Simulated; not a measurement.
# Co2RbO5Na7C, LDA +U: a self-consistent calculation at fixed positions

Program: an electronic-structure code (development build), plane waves with its own PAW datasets. The cell is a crystal's, with a point defect. It was generated, and needn't be a real material.

## Input

Lengths are in Å, energies in eV and positions fractional. Keys for the starting density, mixing and convergence are left out.

```yaml
crystal:
  lattice:
    - [-0.01893, 4.34222, -0.007192]
    - [5.358413, -2.194572, 0.025581]
    - [0.148448, 0.016774, -10.669307]
  atoms:
    - { symbol: Co, position: [0.575207, 0.170334, 0.761215] }
    - { symbol: Co, position: [0.429014, 0.841549, 0.248862] }
    - { symbol: Rb, position: [0.993667, 0.993294, 0.998244] }
    - { symbol: O, position: [0.672571, 0.357637, 0.601106] }
    - { symbol: O, position: [0.323613, 0.648402, 0.390836] }
    - { symbol: O, position: [0.312255, 0.639874, 0.104445] }
    - { symbol: O, position: [0.686251, 0.367695, 0.887359] }
    - { symbol: Na, position: [0.288096, 0.558087, 0.894965] }
    - { symbol: Na, position: [0.732339, 0.458594, 0.102802] }
    - { symbol: Na, position: [0.498098, 0.001486, 0.501667] }
    - { symbol: Na, position: [0.859322, 0.712121, 0.718451] }
    - { symbol: Na, position: [0.137385, 0.293002, 0.275106] }
    - { symbol: O, position: [0.409688, 0.832677, 0.737538] }
    - { symbol: C, position: [0.577349, 0.175275, 0.265035] }
    - { symbol: Na, position: [0.225102, 0.463469, 0.595663] }
    - { symbol: Na, position: [0.76241, 0.534305, 0.407097] }
  symmetry: { detect: false, time_reversal: true }
kpoints:
  mp_grid: { grid: [5, 4, 2], shift: [0.0, 0.5, 0.5] }
magnetization:
  spin_polarized: true
scf:
  occupations: { method: fermi_dirac }
  lower_state_search: "off"
hamiltonian:
  pseudopotentials: { kind: paw }
  xc: lda
  hubbard:
    projectors: all-electron-ortho-atomic
    sites: [{ species: Co, l: d, u_eff: 3.36 }]
total_charge: -1
basis:
  ecutwfc: 420
```

## Result

- Free energy: -26572.1420 eV per cell, -1660.7589 eV per atom (its zero depends on the PAW datasets)
- Energy extrapolated to zero smearing: -26572.0886 eV per cell
- Valence electrons: 141
- k-points at the start of the run: 20
- Spin: collinear
- Total spin moment of the cell: about -1.2 μB

Electrons near each atom are the smooth valence density's integral over a sphere (radii in Å: Co 1.39, Rb 1.40, O 0.95, Na 1.40, C 1.06). The spheres may overlap, only waves up to 11 Å⁻¹ are summed, and the values aren't ionic charges. The spin moments are the program's own, from other spheres that don't overlap.

| Atom | Electrons | Spin moment, μB |
|---|---|---|
| Co 1 | 17.49 | -2.11 |
| Co 2 | 17.42 | 1.62 |
| Rb 3 | 7.47 | 0.01 |
| O 4 | 5.62 | -0.12 |
| O 5 | 5.65 | 0.05 |
| O 6 | 5.59 | 0.06 |
| O 7 | 5.67 | -0.17 |
| Na 8 | 8.54 | 0.00 |
| Na 9 | 8.55 | -0.01 |
| Na 10 | 8.51 | 0.00 |
| Na 11 | 8.55 | 0.00 |
| Na 12 | 8.66 | 0.00 |
| O 13 | 5.64 | -0.13 |
| C 14 | 3.65 | -0.18 |
| Na 15 | 8.56 | 0.00 |
| Na 16 | 8.63 | 0.00 |

Long-wave Fourier components of the smooth valence density, as its integral over the cell times exp(-iG·r), in electrons:

| h k l | d, Å | Re | Im |
|---|---|---|---|
| 0 0 1 | 10.670 | -3.80 | 2.15 |
| 0 1 0 | 5.349 | -14.3 | 2.37 |
| 0 0 2 | 5.335 | -24.4 | 1.28 |
| 0 1 1 | 4.800 | 12.6 | 0.39 |
| 0 1 -1 | 4.763 | -12.4 | -0.10 |
| 1 -1 0 | 4.036 | -33.8 | -0.09 |
| 1 0 0 | 4.011 | -34.6 | -0.62 |
| 0 1 2 | 3.796 | -13.7 | 0.00 |
| 1 -1 -1 | 3.776 | -9.24 | 1.43 |
| 1 -1 1 | 3.774 | 25.0 | -1.10 |
| 1 0 1 | 3.763 | -5.96 | -1.68 |
| 0 1 -2 | 3.759 | -14.4 | -1.67 |
| 1 0 -1 | 3.746 | 21.5 | 2.24 |
| 0 0 3 | 3.557 | 1.02 | -1.25 |

This state isn't known to be the ground state.
